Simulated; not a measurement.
# Ca2Si4O10, r2SCAN: a self-consistent calculation at fixed positions

Program: an electronic-structure code (development build), plane waves with its own PAW datasets. The cell is a crystal's, with a point defect. It was generated, and needn't be a real material.

## Input

Lengths are in Å, energies in eV and positions fractional. Keys for the starting density, mixing and convergence are left out.

```yaml
crystal:
  lattice:
    - [-6.525983, 0.040797, -0.013679]
    - [-1.212338, -4.207202, 2.911763]
    - [-1.264663, 4.235602, 2.930245]
  atoms:
    - { symbol: Ca, position: [0.750249, 0.825431, 0.671968] }
    - { symbol: Ca, position: [0.253171, 0.162487, 0.33189] }
    - { symbol: Si, position: [0.50114, 0.499587, 0.994086] }
    - { symbol: Si, position: [0.994194, 0.498034, 0.007895] }
    - { symbol: O, position: [0.250444, 0.815617, 0.690985] }
    - { symbol: Si, position: [0.755042, 0.192569, 0.30834] }
    - { symbol: Si, position: [0.245998, 0.445989, 0.0613] }
    - { symbol: O, position: [0.744083, 0.555979, 0.944182] }
    - { symbol: O, position: [0.08647, 0.129007, 0.771284] }
    - { symbol: O, position: [0.420413, 0.732198, 0.365192] }
    - { symbol: O, position: [0.919618, 0.866479, 0.236843] }
    - { symbol: O, position: [0.597808, 0.257085, 0.621677] }
    - { symbol: O, position: [0.599403, 0.204761, 0.1067] }
    - { symbol: O, position: [0.897028, 0.394214, 0.301339] }
    - { symbol: O, position: [0.405245, 0.785574, 0.896439] }
    - { symbol: O, position: [0.107574, 0.599824, 0.703911] }
kpoints:
  mp_grid: { grid: [3, 4, 4], shift: [0.5, 0.0, 0.5] }
magnetization:
  spin_polarized: false
scf:
  occupations: { method: cold, width: 0.0389 }
  lower_state_search: "off"
hamiltonian:
  pseudopotentials: { kind: paw }
  xc: r2scan
basis:
  ecutwfc: 500
```

## Result

- Free energy: -11873.9533 eV per cell, -742.1221 eV per atom (its zero depends on the PAW datasets)
- Energy extrapolated to zero smearing: -11873.9533 eV per cell
- Valence electrons: 96
- k-points at the start of the run: 24
- Spin: not polarised

Electrons near each atom are the smooth valence density's integral over a sphere (radii in Å: Ca 1.40, Si 1.40, O 0.95). The spheres may overlap, only waves up to 11 Å⁻¹ are summed, and the values aren't ionic charges.

| Atom | Electrons |
|---|---|
| Ca 1 | 8.62 |
| Ca 2 | 8.78 |
| Si 3 | 6.57 |
| Si 4 | 6.19 |
| O 5 | 5.44 |
| Si 6 | 7.28 |
| Si 7 | 4.75 |
| O 8 | 6.00 |
| O 9 | 5.67 |
| O 10 | 5.65 |
| O 11 | 5.89 |
| O 12 | 5.93 |
| O 13 | 5.96 |
| O 14 | 6.04 |
| O 15 | 5.76 |
| O 16 | 5.69 |

Long-wave Fourier components of the smooth valence density, as its integral over the cell times exp(-iG·r), in electrons:

| h k l | d, Å | Re | Im |
|---|---|---|---|
| 1 0 0 | 6.013 | -0.43 | 0.52 |
| 0 0 1 | 4.817 | 1.04 | 3.21 |
| 0 1 0 | 4.797 | -1.23 | 3.81 |
| 1 0 1 | 4.551 | -0.21 | 3.48 |
| 1 1 0 | 4.499 | 0.68 | -4.72 |
| 0 1 -1 | 4.221 | 5.71 | 0.58 |
| 1 -1 1 | 3.471 | -1.81 | -3.66 |
| 1 1 -1 | 3.439 | 1.75 | -4.66 |
| 1 -1 0 | 3.282 | -4.21 | -4.00 |
| 1 0 -1 | 3.275 | -4.25 | 3.56 |
| 1 1 1 | 3.155 | 0.40 | -0.19 |
| 2 0 1 | 3.032 | 20.6 | -5.72 |
| 2 0 0 | 3.007 | -6.33 | -0.79 |
| 2 1 0 | 3.006 | -18.8 | -3.16 |

This state isn't known to be the ground state.
